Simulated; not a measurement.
# Ag, a composed functional: a self-consistent calculation at fixed positions

Program: an electronic-structure code (development build), plane waves with its own PAW datasets. The system is an isolated atom, molecule or cluster in a periodic box.

## Input

Lengths are in Å, energies in eV and positions fractional. Keys for the starting density, mixing and convergence are left out.

```yaml
crystal:
  lattice:
    - [11.082618, 0.0, 0.0]
    - [0.0, 10.848563, 0.0]
    - [0.0, 0.0, 8.784469]
  atoms:
    - { symbol: Ag, position: [0.742438, 0.475943, 0.695951] }
kpoints:
  mp_grid: { grid: [1, 1, 1], shift: [0.0, 0.0, 0.0] }
magnetization:
  spin_polarized: false
scf:
  occupations: { method: methfessel_paxton, width: 0.0165 }
  lower_state_search: "off"
hamiltonian:
  pseudopotentials: { kind: paw }
  xc: { exchange: { rpw86: 0.69, rpbe: 0.31 }, correlation: lda }
basis:
  ecutwfc: 420
```

## Result

- Free energy: -7676.6684 eV per cell, -7676.6684 eV per atom (its zero depends on the PAW datasets)
- Energy extrapolated to zero smearing: -7676.6672 eV per cell
- Valence electrons: 19
- k-points at the start of the run: 1
- Spin: not polarised

Electrons near each atom are the smooth valence density's integral over a sphere (radii in Å: Ag 1.40). The spheres may overlap, only waves up to 11 Å⁻¹ are summed, and the values aren't ionic charges.

| Atom | Electrons |
|---|---|
| Ag 1 | 17.77 |

Long-wave Fourier components of the smooth valence density, as its integral over the cell times exp(-iG·r), in electrons:

| h k l | d, Å | Re | Im |
|---|---|---|---|
| 1 0 0 | 11.083 | -0.87 | 18.3 |
| 0 1 0 | 10.849 | -18.1 | -2.76 |
| 0 0 1 | 8.784 | -5.99 | 16.9 |
| 1 1 0 | 7.753 | 3.49 | -17.4 |
| 1 -1 0 | 7.753 | -1.83 | -17.6 |
| 1 0 1 | 6.884 | -16.1 | -6.56 |
| 1 0 -1 | 6.884 | 16.6 | -5.00 |
| 0 1 1 | 6.827 | 8.18 | -15.3 |
| 0 1 -1 | 6.827 | 3.25 | 17.0 |
| 1 1 1 | 5.813 | 14.4 | 8.62 |
| 1 1 -1 | 5.813 | -16.6 | 2.36 |
| 1 -1 1 | 5.813 | 16.3 | 3.93 |
| 1 -1 -1 | 5.813 | -15.2 | 7.21 |
| 2 0 0 | 5.541 | -16.6 | -1.58 |

This state isn't known to be the ground state.
